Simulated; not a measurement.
# NAuCa3Lu2Sb4, a composed functional: a self-consistent calculation at fixed positions

Program: an electronic-structure code (development build), plane waves with its own PAW datasets. The cell is a stack of two films. It was generated, and needn't be a real material.

## Input

Lengths are in Å, energies in eV and positions fractional. Keys for the starting density, mixing and convergence are left out.

```yaml
crystal:
  lattice:
    - [4.684708, 0.103402, -0.120681]
    - [0.103402, 4.39286, -0.029708]
    - [-0.362977, -0.089354, 14.04562]
  atoms:
    - { symbol: "N", position: [0.464995, 0.029197, 0.302307] }
    - { symbol: Au, position: [0.977196, 0.514755, 0.093671] }
    - { symbol: Ca, position: [0.462341, 0.007303, 0.10755] }
    - { symbol: Ca, position: [0.98073, 0.045933, 0.297436] }
    - { symbol: Ca, position: [0.48261, 0.518703, 0.300314] }
    - { symbol: Lu, position: [0.289153, 0.063927, 0.856312] }
    - { symbol: Lu, position: [0.799024, 0.585146, 0.522413] }
    - { symbol: Sb, position: [0.283062, 0.600481, 0.684528] }
    - { symbol: Sb, position: [0.809665, 0.097277, 0.6812] }
    - { symbol: Sb, position: [0.300311, 0.103321, 0.486993] }
    - { symbol: Sb, position: [0.790397, 0.609043, 0.887921] }
kpoints:
  mp_grid: { grid: [4, 4, 2], shift: [0.5, 0.5, 0.0] }
magnetization:
  spin_polarized: false
scf:
  occupations: { method: fermi_dirac, width: 0.0117 }
  lower_state_search: "off"
hamiltonian:
  pseudopotentials: { kind: paw }
  xc: { exchange: rpbe, correlation: pbe }
basis:
  ecutwfc: 420
```

## Result

- Free energy: -74479.0926 eV per cell, -6770.8266 eV per atom (its zero depends on the PAW datasets)
- Energy extrapolated to zero smearing: -74479.0902 eV per cell
- Valence electrons: 164
- k-points at the start of the run: 16
- Spin: not polarised

Electrons near each atom are the smooth valence density's integral over a sphere (radii in Å: N 1.02, Au 1.40, Ca 1.40, Lu 1.40, Sb 1.40). The spheres may overlap, only waves up to 11 Å⁻¹ are summed, and the values aren't ionic charges.

| Atom | Electrons |
|---|---|
| N 1 | 4.80 |
| Au 2 | 17.74 |
| Ca 3 | 8.37 |
| Ca 4 | 8.64 |
| Ca 5 | 8.78 |
| Lu 6 | 22.74 |
| Lu 7 | 22.81 |
| Sb 8 | 13.08 |
| Sb 9 | 13.08 |
| Sb 10 | 13.09 |
| Sb 11 | 13.08 |

Long-wave Fourier components of the smooth valence density, as its integral over the cell times exp(-iG·r), in electrons:

| h k l | d, Å | Re | Im |
|---|---|---|---|
| 0 0 1 | 14.031 | -8.88 | 18.1 |
| 0 0 2 | 7.015 | 4.78 | -0.13 |
| 0 0 3 | 4.677 | -23.7 | 7.27 |
| 1 0 0 | 4.676 | 6.15 | -1.09 |
| 1 0 -1 | 4.506 | -0.31 | -12.4 |
| 0 1 0 | 4.389 | -2.20 | 2.03 |
| 1 0 1 | 4.370 | 8.73 | -10.4 |
| 0 1 -1 | 4.203 | 6.88 | -6.97 |
| 0 1 1 | 4.176 | 2.86 | 4.39 |
| 1 0 -2 | 3.986 | -5.72 | 30.8 |
| 1 0 2 | 3.802 | 25.5 | 0.89 |
| 0 1 -2 | 3.740 | -26.3 | -15.7 |
| 0 1 2 | 3.702 | -13.5 | 30.9 |
| 0 0 4 | 3.508 | -12.9 | -19.9 |

This state isn't known to be the ground state.
